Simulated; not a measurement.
# Mn2P2Li2, LDA: a self-consistent calculation at fixed positions

Program: an electronic-structure code (development build), plane waves with its own PAW datasets. The cell is a slab in vacuum. It was generated, and needn't be a real material.

## Input

Lengths are in Å, energies in eV and positions fractional. Keys for the starting density, mixing and convergence are left out.

```yaml
crystal:
  lattice:
    - [6.984621, 0.0, 0.0]
    - [0.059586, 4.140319, 0.0]
    - [0.0, 0.0, 18.84933076]
  atoms:
    - { symbol: Mn, position: [0.776502, 0.97013, 0.54559629] }
    - { symbol: Mn, position: [0.902595, 0.500347, 0.4886367] }
    - { symbol: P, position: [0.611815, 0.559227, 0.51335186] }
    - { symbol: P, position: [0.10498, 0.0551, 0.51933712] }
    - { symbol: Li, position: [0.418449, 0.97454, 0.45094439] }
    - { symbol: Li, position: [0.284903, 0.497735, 0.54905561] }
kpoints:
  mp_grid: { grid: [3, 4, 1], shift: [0.0, 0.0, 0.0] }
magnetization:
  spin_polarized: false
scf:
  occupations: { method: fermi_dirac, width: 0.0408 }
  lower_state_search: "off"
hamiltonian:
  pseudopotentials: { kind: paw }
  xc: lda
efield:
  axis: 3
  dipole_correction: true
  amplitude: 0.223
basis:
  ecutwfc: 420
```

## Result

- Free energy: -9534.1165 eV per cell, -1589.0194 eV per atom (its zero depends on the PAW datasets)
- Energy extrapolated to zero smearing: -9534.0858 eV per cell
- Valence electrons: 46
- k-points at the start of the run: 7
- Spin: not polarised

Electrons near each atom are the smooth valence density's integral over a sphere (radii in Å: Mn 1.40, P 1.39, Li 1.40). The spheres may overlap, only waves up to 11 Å⁻¹ are summed, and the values aren't ionic charges.

| Atom | Electrons |
|---|---|
| Mn 1 | 14.58 |
| Mn 2 | 14.66 |
| P 3 | 4.87 |
| P 4 | 4.47 |
| Li 5 | 2.55 |
| Li 6 | 2.82 |

Long-wave Fourier components of the smooth valence density, as its integral over the cell times exp(-iG·r), in electrons:

| h k l | d, Å | Re | Im |
|---|---|---|---|
| 0 0 1 | 18.849 | -44.4 | 4.12 |
| 0 0 2 | 9.425 | 39.8 | -7.57 |
| 1 0 0 | 6.984 | 11.1 | 18.0 |
| 1 0 1 | 6.549 | -13.7 | -17.0 |
| 1 0 -1 | 6.549 | -8.19 | -17.9 |
| 0 0 3 | 6.283 | -33.1 | 9.83 |
| 1 0 2 | 5.611 | 15.6 | 15.1 |
| 1 0 -2 | 5.611 | 5.42 | 16.6 |
| 0 0 4 | 4.712 | 25.4 | -10.7 |
| 1 0 3 | 4.671 | -16.7 | -12.6 |
| 1 0 -3 | 4.671 | -3.15 | -14.3 |
| 0 1 0 | 4.140 | -0.28 | 2.71 |
| 0 1 1 | 4.044 | 0.21 | 0.43 |
| 0 1 -1 | 4.044 | 1.22 | -5.59 |

This state isn't known to be the ground state.
